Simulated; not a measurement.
# N2CTeO6, PBE: a self-consistent calculation at fixed positions

Program: an electronic-structure code (development build), plane waves with its own PAW datasets. The cell is a known structure type with other elements put in, then strained and with its atoms displaced. It was generated, and needn't be a real material.

## Input

Lengths are in Å, energies in eV and positions fractional. Keys for the starting density, mixing and convergence are left out.

```yaml
crystal:
  lattice:
    - [-0.031551, 3.447755, 3.464234]
    - [3.385854, -0.107156, 3.539839]
    - [3.311088, 3.448595, -0.032391]
  atoms:
    - { symbol: "N", position: [0.246487, 0.257427, 0.246425] }
    - { symbol: "N", position: [0.755989, 0.750792, 0.746892] }
    - { symbol: C, position: [0.999769, 0.999721, 0.999872] }
    - { symbol: Te, position: [0.498499, 0.501569, 0.5048] }
    - { symbol: O, position: [0.731157, 0.268695, 0.262244] }
    - { symbol: O, position: [0.28012, 0.729578, 0.264375] }
    - { symbol: O, position: [0.26457, 0.731003, 0.740895] }
    - { symbol: O, position: [0.737652, 0.268583, 0.723127] }
    - { symbol: O, position: [0.271949, 0.268246, 0.734492] }
    - { symbol: O, position: [0.731695, 0.732792, 0.273022] }
kpoints:
  mp_grid: { grid: [5, 5, 5], shift: [0.5, 0.5, 0.5] }
magnetization:
  spin_polarized: false
scf:
  occupations: { method: fermi_dirac }
  lower_state_search: "off"
hamiltonian:
  pseudopotentials: { kind: paw }
  xc: pbe
basis:
  ecutwfc: 420
```

## Result

- Free energy: -11356.3256 eV per cell, -1135.6326 eV per atom (its zero depends on the PAW datasets)
- Energy extrapolated to zero smearing: -11356.2358 eV per cell
- Valence electrons: 66
- k-points at the start of the run: 63
- Spin: not polarised

Electrons near each atom are the smooth valence density's integral over a sphere (radii in Å: N 1.02, C 1.06, Te 1.40, O 0.95). The spheres may overlap, only waves up to 11 Å⁻¹ are summed, and the values aren't ionic charges.

| Atom | Electrons |
|---|---|
| N 1 | 4.02 |
| N 2 | 4.02 |
| C 3 | 3.11 |
| Te 4 | 21.01 |
| O 5 | 6.00 |
| O 6 | 5.94 |
| O 7 | 6.08 |
| O 8 | 5.95 |
| O 9 | 5.92 |
| O 10 | 5.90 |

Long-wave Fourier components of the smooth valence density, as its integral over the cell times exp(-iG·r), in electrons:

| h k l | d, Å | Re | Im |
|---|---|---|---|
| 0 1 0 | 4.093 | -12.5 | 0.12 |
| 1 0 0 | 3.979 | -12.1 | -0.04 |
| 0 0 1 | 3.974 | -11.9 | 0.33 |
| 1 1 1 | 3.929 | -12.1 | 0.40 |
| 1 1 0 | 3.517 | 15.5 | 0.03 |
| 1 0 1 | 3.499 | 15.5 | -0.45 |
| 0 1 1 | 3.363 | 14.9 | -0.12 |
| 0 1 -1 | 2.519 | 7.17 | 0.11 |
| 1 -1 0 | 2.463 | 6.86 | 0.54 |
| 1 2 1 | 2.445 | 6.73 | -0.27 |
| 2 1 1 | 2.444 | 7.02 | 0.73 |
| 1 0 -1 | 2.416 | 6.61 | -0.81 |
| 1 1 2 | 2.388 | 6.51 | -1.05 |
| 1 2 0 | 2.142 | -4.80 | 0.06 |

This state isn't known to be the ground state.
